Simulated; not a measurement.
# Hf2TeBr6, PBE: a self-consistent calculation at fixed positions

Program: an electronic-structure code (development build), plane waves with its own PAW datasets. The cell is a known structure type with other elements put in, then strained and with its atoms displaced. It was generated, and needn't be a real material.

## Input

Lengths are in Å, energies in eV and positions fractional. Keys for the starting density, mixing and convergence are left out.

```yaml
crystal:
  lattice:
    - [-0.043712, 5.012559, 4.994003]
    - [4.927326, -0.042549, 4.99284]
    - [4.924165, 5.008235, -0.039389]
  atoms:
    - { symbol: Hf, position: [0.234939, 0.246325, 0.259472], spin: 0.1111 }
    - { symbol: Hf, position: [0.785871, 0.723526, 0.760726], spin: 0.1111 }
    - { symbol: Te, position: [0.001696, 0.995553, 0.989945], spin: 0.1111 }
    - { symbol: Br, position: [0.742934, 0.252039, 0.244974], spin: 0.1111 }
    - { symbol: Br, position: [0.222919, 0.750493, 0.255488], spin: 0.1111 }
    - { symbol: Br, position: [0.239704, 0.746444, 0.768965], spin: 0.1111 }
    - { symbol: Br, position: [0.745343, 0.221286, 0.776046], spin: 0.1111 }
    - { symbol: Br, position: [0.244914, 0.243494, 0.772555], spin: 0.1111 }
    - { symbol: Br, position: [0.74404, 0.786034, 0.232061], spin: 0.1111 }
kpoints:
  mp_grid: { grid: [3, 3, 3], shift: [0.5, 0.5, 0.5] }
magnetization:
  spin_polarized: true
scf:
  occupations: { method: fermi_dirac, width: 0.0717 }
hamiltonian:
  pseudopotentials: { kind: paw }
  xc: pbe
basis:
  ecutwfc: 420
total_charge: 1.0
```

## Result

- Free energy: -55122.9041 eV per cell, -6124.7671 eV per atom (its zero depends on the PAW datasets)
- Energy extrapolated to zero smearing: -55122.8252 eV per cell
- Valence electrons: 109
- k-points at the start of the run: 14
- Spin: collinear
- Total spin moment of the cell: about 4.4 μB

Electrons near each atom are the smooth valence density's integral over a sphere (radii in Å: Hf 1.40, Te 1.40, Br 1.40). The spheres may overlap, only waves up to 11 Å⁻¹ are summed, and the values aren't ionic charges. The spin moments are the program's own, from other spheres that don't overlap.

| Atom | Electrons | Spin moment, μB |
|---|---|---|
| Hf 1 | 23.48 | 1.41 |
| Hf 2 | 23.49 | 1.40 |
| Te 3 | 14.60 | 0.01 |
| Br 4 | 6.09 | 0.01 |
| Br 5 | 6.13 | 0.01 |
| Br 6 | 6.21 | 0.02 |
| Br 7 | 6.18 | 0.01 |
| Br 8 | 6.12 | 0.01 |
| Br 9 | 6.21 | 0.01 |

Long-wave Fourier components of the smooth valence density, as its integral over the cell times exp(-iG·r), in electrons:

| h k l | d, Å | Re | Im |
|---|---|---|---|
| 1 0 0 | 5.789 | 21.4 | -0.51 |
| 0 1 0 | 5.787 | 12.3 | -0.04 |
| 0 0 1 | 5.782 | 16.4 | 0.65 |
| 1 1 1 | 5.722 | 10.1 | 1.18 |
| 1 0 1 | 5.031 | -19.9 | 6.50 |
| 1 1 0 | 5.013 | -20.7 | 2.02 |
| 0 1 1 | 4.947 | -20.8 | -1.00 |
| 0 1 -1 | 3.565 | 41.0 | 5.16 |
| 1 -1 0 | 3.544 | 39.5 | -5.84 |
| 2 1 1 | 3.538 | 39.7 | -3.48 |
| 1 0 -1 | 3.536 | 40.5 | -0.49 |
| 1 1 2 | 3.511 | 40.4 | -2.51 |
| 1 2 1 | 3.507 | 40.7 | 5.74 |
| 1 -1 1 | 3.040 | 17.0 | -1.24 |

This state isn't known to be the ground state.
